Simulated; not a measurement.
# Mo4Al4B4, a composed functional: a self-consistent calculation at fixed positions

Program: an electronic-structure code (development build), plane waves with its own PAW datasets. The cell is a crystal's, with a point defect. It was generated, and needn't be a real material.

## Input

Lengths are in Å, energies in eV and positions fractional. Keys for the starting density, mixing and convergence are left out.

```yaml
crystal:
  lattice:
    - [3.13367, -0.002394, -0.006199]
    - [1.578032, -7.021303, -3.111577]
    - [0.011973, -0.00112, -6.21443]
  atoms:
    - { symbol: Mo, position: [0.028384, 0.835769, 0.446252] }
    - { symbol: Al, position: [0.099151, 0.806815, 0.968742] }
    - { symbol: Mo, position: [0.856613, 0.179021, 0.020752] }
    - { symbol: Mo, position: [0.902801, 0.147653, 0.549534] }
    - { symbol: Al, position: [0.309316, 0.402062, 0.190808] }
    - { symbol: Mo, position: [0.276395, 0.410149, 0.702236] }
    - { symbol: Al, position: [0.685459, 0.621172, 0.316292] }
    - { symbol: Al, position: [0.733032, 0.595403, 0.807198] }
    - { symbol: B, position: [0.454541, 0.063689, 0.334587] }
    - { symbol: B, position: [0.50163, 0.084838, 0.815197] }
    - { symbol: B, position: [0.523158, 0.915814, 0.157075] }
    - { symbol: B, position: [0.585998, 0.912065, 0.712111] }
kpoints:
  mp_grid: { grid: [6, 3, 3], shift: [0.0, 0.5, 0.5] }
magnetization:
  spin_polarized: false
scf:
  occupations: { method: fermi_dirac }
  lower_state_search: "off"
hamiltonian:
  pseudopotentials: { kind: paw }
  xc: { exchange: r2scan, correlation: pbe }
basis:
  ecutwfc: 500
```

## Result

- Free energy: -22655.6762 eV per cell, -1887.9730 eV per atom (its zero depends on the PAW datasets)
- Energy extrapolated to zero smearing: -22655.6010 eV per cell
- Valence electrons: 80
- k-points at the start of the run: 28
- Spin: not polarised

Electrons near each atom are the smooth valence density's integral over a sphere (radii in Å: Mo 1.40, Al 1.40, B 1.15). The spheres may overlap, only waves up to 11 Å⁻¹ are summed, and the values aren't ionic charges.

| Atom | Electrons |
|---|---|
| Mo 1 | 13.18 |
| Al 2 | 2.71 |
| Mo 3 | 13.10 |
| Mo 4 | 13.16 |
| Al 5 | 2.40 |
| Mo 6 | 13.11 |
| Al 7 | 2.71 |
| Al 8 | 2.88 |
| B 9 | 3.28 |
| B 10 | 3.55 |
| B 11 | 3.30 |
| B 12 | 3.40 |

Long-wave Fourier components of the smooth valence density, as the integral over the cell of the density times exp(-iG·r), in electrons:

| h k l | d, Å | Re | Im |
|---|---|---|---|
| 0 1 0 | 7.019 | 13.2 | -13.1 |
| 0 1 1 | 5.683 | 5.79 | -16.0 |
| 0 0 1 | 5.682 | -11.1 | 8.50 |
| 0 2 1 | 3.739 | -3.66 | -2.37 |
| 0 1 -1 | 3.738 | -11.4 | 0.64 |
| 0 2 0 | 3.510 | -4.87 | 0.44 |
| 0 1 2 | 3.107 | 2.94 | -0.38 |
| 1 1 0 | 3.059 | 11.7 | 9.33 |
| 1 0 0 | 3.057 | 12.2 | 2.51 |
| 0 2 2 | 2.842 | -15.5 | -12.6 |
| 0 0 2 | 2.841 | 8.73 | -4.89 |
| 1 1 1 | 2.802 | -7.77 | -9.43 |
| 1 0 -1 | 2.794 | -12.2 | 6.78 |
| 1 2 0 | 2.606 | 4.42 | -9.86 |

This state isn't known to be the ground state.
